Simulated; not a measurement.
# Bi4Cm4, PBE: a self-consistent calculation at fixed positions

Program: an electronic-structure code (development build), plane waves with its own PAW datasets. The cell is strained, with displaced atoms. It was generated, and needn't be a real material.

## Input

Lengths are in Å, energies in eV and positions fractional. Keys for the starting density, mixing and convergence are left out.

```yaml
crystal:
  lattice:
    - [-3.166488, 3.123252, 6.301444]
    - [3.13899, -3.155365, 6.303751]
    - [3.158954, 3.145524, -0.014903]
  atoms:
    - { symbol: Bi, position: [0.005499, 0.978075, 0.985215] }
    - { symbol: Bi, position: [0.994777, 0.502431, 0.505948] }
    - { symbol: Bi, position: [0.516675, 0.981251, 0.484922] }
    - { symbol: Bi, position: [0.497666, 0.50276, 0.005082] }
    - { symbol: Cm, position: [0.256425, 0.227591, 0.978145] }
    - { symbol: Cm, position: [0.254586, 0.744631, 0.500734] }
    - { symbol: Cm, position: [0.750172, 0.258638, 0.483839] }
    - { symbol: Cm, position: [0.750958, 0.747745, 0.02478] }
kpoints:
  mp_grid: { grid: [3, 3, 4], shift: [0.5, 0.5, 0.0] }
magnetization:
  spin_polarized: false
scf:
  occupations: { method: fermi_dirac }
  lower_state_search: "off"
hamiltonian:
  pseudopotentials: { kind: paw }
  xc: pbe
basis:
  ecutwfc: 420
```

## Result

- Free energy: -114349.8704 eV per cell, -14293.7338 eV per atom (its zero depends on the PAW datasets)
- Energy extrapolated to zero smearing: -114348.3879 eV per cell
- Valence electrons: 132
- k-points at the start of the run: 19
- Spin: not polarised

Electrons near each atom are the smooth valence density's integral over a sphere (radii in Å: Bi 1.40, Cm 1.40). The spheres may overlap, only waves up to 11 Å⁻¹ are summed, and the values aren't ionic charges.

| Atom | Electrons |
|---|---|
| Bi 1 | 13.07 |
| Bi 2 | 13.06 |
| Bi 3 | 13.09 |
| Bi 4 | 13.07 |
| Cm 5 | 15.44 |
| Cm 6 | 15.50 |
| Cm 7 | 15.46 |
| Cm 8 | 15.53 |

Long-wave Fourier components of the smooth valence density, as its integral over the cell times exp(-iG·r), in electrons:

| h k l | d, Å | Re | Im |
|---|---|---|---|
| 0 1 0 | 7.271 | 0.39 | 4.02 |
| 1 0 0 | 7.268 | -0.93 | 1.20 |
| 1 1 0 | 6.303 | -0.01 | -1.53 |
| 0 0 1 | 4.458 | -0.21 | -1.48 |
| 1 -1 0 | 4.449 | -0.06 | -2.14 |
| 1 0 -1 | 3.812 | -5.07 | -4.27 |
| 0 1 -1 | 3.801 | 0.32 | -0.01 |
| 1 2 0 | 3.800 | -4.54 | 1.01 |
| 0 1 1 | 3.800 | 4.69 | 0.48 |
| 2 1 0 | 3.799 | -0.35 | -0.91 |
| 1 0 1 | 3.788 | 4.64 | 0.68 |
| 1 1 -1 | 3.651 | -7.27 | 0.36 |
| 0 2 0 | 3.636 | -7.59 | 1.18 |
| 2 0 0 | 3.634 | -7.72 | 0.00 |

This state isn't known to be the ground state.
